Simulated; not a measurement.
# K8P6, a composed functional: a self-consistent calculation at fixed positions

Program: an electronic-structure code (development build), plane waves with its own PAW datasets. The cell is strained, with displaced atoms. It was generated, and needn't be a real material.

## Input

Lengths are in Å, energies in eV and positions fractional. Keys for the starting density, mixing and convergence are left out.

```yaml
crystal:
  lattice:
    - [4.955534, -0.116595, 0.120983]
    - [2.607051, -5.635935, 0.046891]
    - [-0.354347, -0.035924, -14.946468]
  atoms:
    - { symbol: K, position: [0.52358, 0.005797, 0.757921] }
    - { symbol: K, position: [0.536859, 0.897083, 0.241697] }
    - { symbol: K, position: [0.193095, 0.598445, 0.618814] }
    - { symbol: K, position: [0.80769, 0.374067, 0.108874] }
    - { symbol: K, position: [0.877483, 0.382272, 0.389922] }
    - { symbol: K, position: [0.199394, 0.616448, 0.887893] }
    - { symbol: P, position: [0.885645, 0.215866, 0.886867] }
    - { symbol: P, position: [0.124615, 0.753991, 0.378649] }
    - { symbol: P, position: [0.085925, 0.771287, 0.121911] }
    - { symbol: P, position: [0.876604, 0.226362, 0.631768] }
    - { symbol: K, position: [0.513253, 0.97417, 0.507043] }
    - { symbol: K, position: [0.465421, 0.996374, 0.991542] }
    - { symbol: P, position: [0.816337, 0.396815, 0.742494] }
    - { symbol: P, position: [0.198257, 0.575863, 0.250949] }
kpoints:
  mp_grid: { grid: [4, 3, 2], shift: [0.0, 0.0, 0.5] }
magnetization:
  spin_polarized: false
scf:
  occupations: { method: methfessel_paxton, width: 0.0579 }
  lower_state_search: "off"
hamiltonian:
  pseudopotentials: { kind: paw }
  xc: { exchange: r2scan, correlation: pbe }
basis:
  ecutwfc: 500
```

## Result

- Free energy: -16901.9644 eV per cell, -1207.2832 eV per atom (its zero depends on the PAW datasets)
- Energy extrapolated to zero smearing: -16901.9639 eV per cell
- Valence electrons: 102
- k-points at the start of the run: 12
- Spin: not polarised

Electrons near each atom are the smooth valence density's integral over a sphere (radii in Å: K 1.40, P 1.39). The spheres may overlap, only waves up to 11 Å⁻¹ are summed, and the values aren't ionic charges.

| Atom | Electrons |
|---|---|
| K 1 | 7.87 |
| K 2 | 7.91 |
| K 3 | 7.86 |
| K 4 | 7.85 |
| K 5 | 7.86 |
| K 6 | 7.86 |
| P 7 | 4.41 |
| P 8 | 4.55 |
| P 9 | 4.51 |
| P 10 | 4.86 |
| K 11 | 7.84 |
| K 12 | 7.87 |
| P 13 | 4.89 |
| P 14 | 4.70 |

Long-wave Fourier components of the smooth valence density, as its integral over the cell times exp(-iG·r), in electrons:

| h k l | d, Å | Re | Im |
|---|---|---|---|
| 0 0 1 | 14.933 | 1.34 | 1.32 |
| 0 0 2 | 7.467 | -3.07 | -0.27 |
| 0 1 0 | 5.573 | 1.25 | 3.96 |
| 0 1 1 | 5.232 | 8.49 | 1.45 |
| 0 1 -1 | 5.210 | -4.85 | -2.74 |
| 0 0 3 | 4.978 | 0.19 | 1.03 |
| 1 1 0 | 4.603 | -7.60 | -2.77 |
| 0 1 2 | 4.480 | 3.10 | -2.16 |
| 0 1 -2 | 4.452 | 4.04 | -3.29 |
| 1 1 -1 | 4.452 | 10.2 | -1.76 |
| 1 0 0 | 4.445 | -1.99 | 0.33 |
| 1 1 1 | 4.347 | -5.00 | 0.56 |
| 1 0 -1 | 4.315 | -5.79 | 1.84 |
| 1 0 1 | 4.208 | 2.24 | -2.58 |

This state isn't known to be the ground state.
